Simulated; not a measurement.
# Cu4Bi4, RPBE: a self-consistent calculation at fixed positions

Program: an electronic-structure code (development build), plane waves with its own PAW datasets. The cell is a crystal's, with a point defect. It was generated, and needn't be a real material.

## Input

Lengths are in Å, energies in eV and positions fractional. Keys for the starting density, mixing and convergence are left out.

```yaml
crystal:
  lattice:
    - [5.339638, 0.017793, 0.055229]
    - [0.014507, 4.322536, -0.026298]
    - [0.083728, -0.048898, 7.979778]
  atoms:
    - { symbol: Cu, position: [0.245485, 0.558597, 0.190116] }
    - { symbol: Bi, position: [0.749973, 0.515027, 0.804714] }
    - { symbol: Bi, position: [0.227181, 0.038613, 0.422297] }
    - { symbol: Cu, position: [0.752007, 0.942008, 0.593504] }
    - { symbol: Bi, position: [0.218744, 0.074994, 0.757212] }
    - { symbol: Bi, position: [0.741713, 0.090314, 0.232956] }
    - { symbol: Cu, position: [0.956657, 0.596891, 0.486262] }
    - { symbol: Cu, position: [0.480594, 0.481464, 0.525499] }
kpoints:
  mp_grid: { grid: [4, 4, 3], shift: [0.5, 0.5, 0.5] }
magnetization:
  spin_polarized: false
scf:
  occupations: { method: fermi_dirac, width: 0.1453 }
  lower_state_search: "off"
hamiltonian:
  pseudopotentials: { kind: paw }
  xc: rpbe
basis:
  ecutwfc: 420
```

## Result

- Free energy: -76164.6194 eV per cell, -9520.5774 eV per atom (its zero depends on the PAW datasets)
- Energy extrapolated to zero smearing: -76164.4995 eV per cell
- Valence electrons: 136
- k-points at the start of the run: 24
- Spin: not polarised

Electrons near each atom are the smooth valence density's integral over a sphere (radii in Å: Cu 1.40, Bi 1.40). The spheres may overlap, only waves up to 11 Å⁻¹ are summed, and the values aren't ionic charges.

| Atom | Electrons |
|---|---|
| Cu 1 | 18.13 |
| Bi 2 | 12.91 |
| Bi 3 | 13.17 |
| Cu 4 | 19.05 |
| Bi 5 | 12.85 |
| Bi 6 | 12.76 |
| Cu 7 | 19.01 |
| Cu 8 | 18.66 |

Long-wave Fourier components of the smooth valence density, as the integral over the cell of the density times exp(-iG·r), in electrons:

| h k l | d, Å | Re | Im |
|---|---|---|---|
| 0 0 1 | 7.978 | -49.8 | 0.92 |
| 1 0 0 | 5.339 | 3.60 | 2.95 |
| 1 0 1 | 4.480 | -18.9 | -11.0 |
| 1 0 -1 | 4.395 | 16.8 | -6.27 |
| 0 1 0 | 4.322 | -11.8 | 7.31 |
| 0 0 2 | 3.989 | 3.54 | -14.7 |
| 0 1 -1 | 3.820 | -0.11 | -15.9 |
| 0 1 1 | 3.781 | 0.95 | -0.68 |
| 1 1 0 | 3.371 | 0.46 | 19.0 |
| 1 -1 0 | 3.348 | 9.82 | -0.17 |
| 1 0 2 | 3.228 | 5.81 | 15.7 |
| 1 0 -2 | 3.164 | -7.03 | -0.01 |
| 1 -1 1 | 3.112 | 6.55 | 29.8 |
| 1 1 1 | 3.109 | 30.4 | -20.4 |

This state isn't known to be the ground state.
